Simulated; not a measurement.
# Na2Au2O4, a composed functional: a self-consistent calculation at fixed positions

Program: an electronic-structure code (development build), plane waves with its own PAW datasets. The cell is strained, with displaced atoms. It was generated, and needn't be a real material.

## Input

Lengths are in Å, energies in eV and positions fractional. Keys for the starting density, mixing and convergence are left out.

```yaml
crystal:
  lattice:
    - [3.796624, 0.071745, -0.058063]
    - [1.793584, -5.670315, -0.19327]
    - [0.084734, -0.164195, -5.457241]
  atoms:
    - { symbol: Na, position: [0.321896, 0.36424, 0.7439] }
    - { symbol: Na, position: [0.689294, 0.630633, 0.236199] }
    - { symbol: Au, position: [0.977731, 0.025667, 0.74899] }
    - { symbol: Au, position: [0.028023, 0.969938, 0.243621] }
    - { symbol: O, position: [0.134969, 0.764775, 0.010078] }
    - { symbol: O, position: [0.882505, 0.238061, 0.491301] }
    - { symbol: O, position: [0.855281, 0.233578, 0.00189] }
    - { symbol: O, position: [0.120229, 0.755765, 0.500543] }
kpoints:
  mp_grid: { grid: [5, 3, 4], shift: [0.5, 0.5, 0.5] }
magnetization:
  spin_polarized: false
scf:
  occupations: { method: fermi_dirac }
  lower_state_search: "off"
hamiltonian:
  pseudopotentials: { kind: paw }
  xc:
    exchange: { pbe: { weight: 1.0, kappa: 1.134, mu: 0.2143 } }
    correlation: lda
basis:
  ecutwfc: 420
```

## Result

- Free energy: -31777.7297 eV per cell, -3972.2162 eV per atom (its zero depends on the PAW datasets)
- Energy extrapolated to zero smearing: -31777.7297 eV per cell
- Valence electrons: 80
- k-points at the start of the run: 30
- Spin: not polarised

Electrons near each atom are the smooth valence density's integral over a sphere (radii in Å: Na 1.40, Au 1.40, O 0.95). The spheres may overlap, only waves up to 11 Å⁻¹ are summed, and the values aren't ionic charges.

| Atom | Electrons |
|---|---|
| Na 1 | 8.36 |
| Na 2 | 8.38 |
| Au 3 | 18.78 |
| Au 4 | 19.04 |
| O 5 | 5.87 |
| O 6 | 5.81 |
| O 7 | 5.80 |
| O 8 | 5.79 |

Long-wave Fourier components of the smooth valence density, as its integral over the cell times exp(-iG·r), in electrons:

| h k l | d, Å | Re | Im |
|---|---|---|---|
| 0 1 0 | 5.696 | 22.9 | 0.28 |
| 0 0 1 | 5.448 | 0.89 | -0.67 |
| 0 1 1 | 4.060 | 16.5 | 0.97 |
| 0 1 -1 | 3.825 | -14.8 | 0.58 |
| 1 0 0 | 3.641 | 34.1 | -0.14 |
| 1 1 0 | 3.558 | 35.6 | 0.37 |
| 1 1 1 | 3.048 | -10.6 | -0.76 |
| 1 0 1 | 3.044 | 7.97 | 0.17 |
| 1 0 -1 | 3.011 | -9.11 | 1.65 |
| 1 1 -1 | 2.914 | 12.8 | -0.36 |
| 0 2 0 | 2.848 | 2.23 | 0.10 |
| 1 -1 0 | 2.737 | 20.8 | -1.27 |
| 0 0 2 | 2.724 | -17.0 | -2.79 |
| 1 2 0 | 2.633 | 22.7 | -0.16 |

This state isn't known to be the ground state.
